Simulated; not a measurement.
# Se3Nb2Na2, PBE: a self-consistent calculation at fixed positions

Program: an electronic-structure code (development build), plane waves with its own PAW datasets. The cell is a crystal's, with a point defect. It was generated, and needn't be a real material.

## Input

Lengths are in Å, energies in eV and positions fractional. Keys for the starting density, mixing and convergence are left out.

```yaml
crystal:
  lattice:
    - [1.687391, 2.924656, -0.007554]
    - [-1.690763, 2.926603, -0.010516]
    - [0.013094, -0.04612, 14.946656]
  atoms:
    - { symbol: Se, position: [0.345253, 0.344667, 0.140613] }
    - { symbol: Se, position: [0.379502, 0.353032, 0.361195] }
    - { symbol: Se, position: [0.710513, 0.651831, 0.861418] }
    - { symbol: Nb, position: [0.008132, 0.017162, 0.252498] }
    - { symbol: Nb, position: [0.004098, 0.96456, 0.753665] }
    - { symbol: Na, position: [0.999044, 0.029123, 0.003334] }
    - { symbol: Na, position: [0.993936, 0.002011, 0.498384] }
kpoints:
  mp_grid: { grid: [6, 6, 2], shift: [0.5, 0.0, 0.0] }
magnetization:
  spin_polarized: false
scf:
  occupations: { method: fermi_dirac }
  lower_state_search: "off"
hamiltonian:
  pseudopotentials: { kind: paw }
  xc: pbe
basis:
  ecutwfc: 420
```

## Result

- Free energy: -28488.4307 eV per cell, -4069.7758 eV per atom (its zero depends on the PAW datasets)
- Energy extrapolated to zero smearing: -28488.3932 eV per cell
- Valence electrons: 92
- k-points at the start of the run: 36
- Spin: not polarised

Electrons near each atom are the smooth valence density's integral over a sphere (radii in Å: Se 1.40, Nb 1.40, Na 1.40). The spheres may overlap, only waves up to 11 Å⁻¹ are summed, and the values aren't ionic charges.

| Atom | Electrons |
|---|---|
| Se 1 | 15.32 |
| Se 2 | 15.36 |
| Se 3 | 15.34 |
| Nb 4 | 11.61 |
| Nb 5 | 11.26 |
| Na 6 | 8.39 |
| Na 7 | 8.31 |

Long-wave Fourier components of the smooth valence density, as its integral over the cell times exp(-iG·r), in electrons:

| h k l | d, Å | Re | Im |
|---|---|---|---|
| 0 0 1 | 14.946 | 10.1 | -12.4 |
| 0 0 2 | 7.473 | -14.4 | 15.5 |
| 0 0 3 | 4.982 | -12.3 | -7.14 |
| 0 0 4 | 3.737 | -3.80 | -5.19 |
| 0 0 5 | 2.989 | -2.88 | 9.32 |
| 0 1 0 | 2.927 | 7.22 | -9.29 |
| 1 1 0 | 2.926 | 13.8 | 11.7 |
| 1 0 0 | 2.924 | 9.71 | -6.06 |
| 0 1 -1 | 2.875 | 18.4 | 0.08 |
| 1 1 -1 | 2.874 | -25.7 | -5.27 |
| 1 0 -1 | 2.871 | 20.0 | -2.63 |
| 0 1 1 | 2.870 | -25.5 | 8.77 |
| 1 0 1 | 2.869 | -20.7 | 13.8 |
| 1 1 1 | 2.868 | 13.4 | -8.75 |

This state isn't known to be the ground state.
